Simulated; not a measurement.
# Zr3In, HSE06 with spin-orbit coupling: a self-consistent calculation at fixed positions

Program: an electronic-structure code (development build), plane waves with its own PAW datasets. The cell is strained, with displaced atoms. It was generated, and needn't be a real material.

## Input

Lengths are in Å, energies in eV and positions fractional. Keys for the starting density, mixing and convergence are left out.

```yaml
crystal:
  lattice:
    - [4.563832, 0.102785, -0.036429]
    - [0.102785, 4.53234, 0.005569]
    - [-0.036429, 0.005569, 4.342778]
  atoms:
    - { symbol: Zr, position: [0.004986, 0.50365, 0.488815] }
    - { symbol: Zr, position: [0.495465, 0.049821, 0.524417] }
    - { symbol: Zr, position: [0.47685, 0.479577, 0.009593] }
    - { symbol: In, position: [0.00558, 0.992382, 0.987196] }
kpoints:
  mp_grid: { grid: [2, 2, 3], shift: [0, 0, 0] }
magnetization:
  noncollinear: true
  spin_orbit: true
scf:
  occupations: { method: fermi_dirac, width: 0.0725 }
hamiltonian:
  pseudopotentials: { kind: paw_fr }
  xc: hse06
basis:
  ecutwfc: 420
```

## Result

The hybrid ran on the mesh above. Its free energy and density were then corrected to a 4×4×4 mesh, by adding the change that a PBE run showed between the two meshes.

- Free energy: -18155.6755 eV per cell, -4538.9189 eV per atom (its zero depends on the PAW datasets)
- Valence electrons: 49
- k-points at the start of the run: 8
- Spin: spinor wavefunctions, with every site's spin moment under 0.01 μB

Electrons near each atom are the smooth valence density's integral over a sphere (radii in Å: Zr 1.40, In 1.40). The spheres may overlap, only waves up to 11 Å⁻¹ are summed, and the values aren't ionic charges.

| Atom | Electrons |
|---|---|
| Zr 1 | 10.03 |
| Zr 2 | 10.08 |
| Zr 3 | 10.09 |
| In 4 | 11.66 |

Long-wave Fourier components of the smooth valence density, as its integral over the cell times exp(-iG·r), in electrons:

| h k l | d, Å | Re | Im |
|---|---|---|---|
| 1 0 0 | 4.560 | 1.52 | -2.16 |
| 0 1 0 | 4.529 | 1.10 | -3.14 |
| 0 0 1 | 4.342 | 1.56 | 0.99 |
| 1 1 0 | 3.288 | 1.80 | 4.12 |
| 1 0 -1 | 3.171 | 1.77 | -0.41 |
| 1 -1 0 | 3.143 | 2.08 | -2.58 |
| 0 1 1 | 3.139 | 2.38 | 3.69 |
| 0 1 -1 | 3.130 | 1.92 | -0.97 |
| 1 0 1 | 3.119 | 1.74 | -1.15 |
| 1 1 -1 | 2.634 | 21.1 | -0.09 |
| 1 1 1 | 2.610 | 20.6 | -0.35 |
| 1 -1 -1 | 2.562 | 20.0 | 1.20 |
| 1 -1 1 | 2.530 | 20.2 | 0.94 |
| 2 0 0 | 2.280 | 17.4 | 0.79 |

This state isn't known to be the ground state.
